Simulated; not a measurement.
# Ba4O12Bi4F, r2SCAN: a self-consistent calculation at fixed positions

Program: an electronic-structure code (development build), plane waves with its own PAW datasets. The cell is a crystal's, with a point defect. It was generated, and needn't be a real material.

## Input

Lengths are in Å, energies in eV and positions fractional. Keys for the starting density, mixing and convergence are left out.

```yaml
crystal:
  lattice:
    - [-3.185269, 3.176961, 4.511487]
    - [3.188593, -3.177587, 4.546561]
    - [6.399337, 6.38023, 0.034316]
  atoms:
    - { symbol: Ba, position: [0.493639, 0.009069, 0.752639] }
    - { symbol: Ba, position: [0.98853, 0.508652, 0.259786] }
    - { symbol: Ba, position: [0.009536, 0.498244, 0.739401] }
    - { symbol: Ba, position: [0.503186, 0.017269, 0.236395] }
    - { symbol: O, position: [0.226068, 0.299512, 0.040075] }
    - { symbol: O, position: [0.721531, 0.788766, 0.524794] }
    - { symbol: O, position: [0.282005, 0.194026, 0.471752] }
    - { symbol: O, position: [0.768681, 0.697123, 0.96904] }
    - { symbol: Bi, position: [0.98838, 0.002241, 0.994187] }
    - { symbol: Bi, position: [0.486541, 0.487287, 0.498908] }
    - { symbol: O, position: [0.454345, 0.46479, 0.755188] }
    - { symbol: O, position: [0.957079, 0.974952, 0.254872] }
    - { symbol: O, position: [0.309249, 0.770163, 0.994401] }
    - { symbol: O, position: [0.806017, 0.275704, 0.492112] }
    - { symbol: O, position: [0.042402, 0.038176, 0.741024] }
    - { symbol: O, position: [0.538313, 0.536377, 0.241169] }
    - { symbol: O, position: [0.199018, 0.732406, 0.504048] }
    - { symbol: O, position: [0.708088, 0.221609, 0.990342] }
    - { symbol: Bi, position: [0.998588, 0.993469, 0.495926] }
    - { symbol: Bi, position: [0.495701, 0.48225, 0.004237] }
    - { symbol: F, position: [0.153228, 0.685241, 0.026983] }
kpoints:
  mp_grid: { grid: [3, 3, 2], shift: [0.5, 0.0, 0.0] }
magnetization:
  spin_polarized: false
scf:
  occupations: { method: cold, width: 0.0233 }
  lower_state_search: "off"
hamiltonian:
  pseudopotentials: { kind: paw }
  xc: r2scan
basis:
  ecutwfc: 500
```

## Result

- Free energy: -81135.0042 eV per cell, -3863.5716 eV per atom (its zero depends on the PAW datasets)
- Energy extrapolated to zero smearing: -81135.0038 eV per cell
- Valence electrons: 179
- k-points at the start of the run: 10
- Spin: not polarised

Electrons near each atom are the smooth valence density's integral over a sphere (radii in Å: Ba 1.40, O 0.95, Bi 1.40, F 0.96). The spheres may overlap, only waves up to 11 Å⁻¹ are summed, and the values aren't ionic charges.

| Atom | Electrons |
|---|---|
| Ba 1 | 7.30 |
| Ba 2 | 7.32 |
| Ba 3 | 7.30 |
| Ba 4 | 7.30 |
| O 5 | 5.64 |
| O 6 | 5.58 |
| O 7 | 5.62 |
| O 8 | 5.59 |
| Bi 9 | 12.65 |
| Bi 10 | 12.58 |
| O 11 | 5.60 |
| O 12 | 5.61 |
| O 13 | 6.45 |
| O 14 | 5.60 |
| O 15 | 5.60 |
| O 16 | 5.61 |
| O 17 | 5.64 |
| O 18 | 5.67 |
| Bi 19 | 12.84 |
| Bi 20 | 12.95 |
| F 21 | 7.38 |

Long-wave Fourier components of the smooth valence density, as its integral over the cell times exp(-iG·r), in electrons:

| h k l | d, Å | Re | Im |
|---|---|---|---|
| 0 0 1 | 9.037 | 6.14 | -1.44 |
| 0 1 0 | 6.398 | -2.62 | 2.67 |
| 1 0 0 | 6.371 | 3.32 | -5.59 |
| 0 1 1 | 5.234 | -4.01 | 5.25 |
| 0 1 -1 | 5.210 | -6.71 | 3.42 |
| 1 0 1 | 5.209 | -0.30 | -3.47 |
| 1 0 -1 | 5.205 | -4.74 | -2.80 |
| 1 1 0 | 4.529 | 39.3 | 9.03 |
| 0 0 2 | 4.518 | 45.2 | -1.56 |
| 1 -1 0 | 4.500 | 33.6 | -2.01 |
| 1 1 1 | 4.055 | 4.23 | 4.90 |
| 1 1 -1 | 4.042 | 2.35 | 5.50 |
| 1 -1 -1 | 4.033 | -4.61 | 0.48 |
| 1 -1 1 | 4.023 | -5.90 | 0.62 |

This state isn't known to be the ground state.
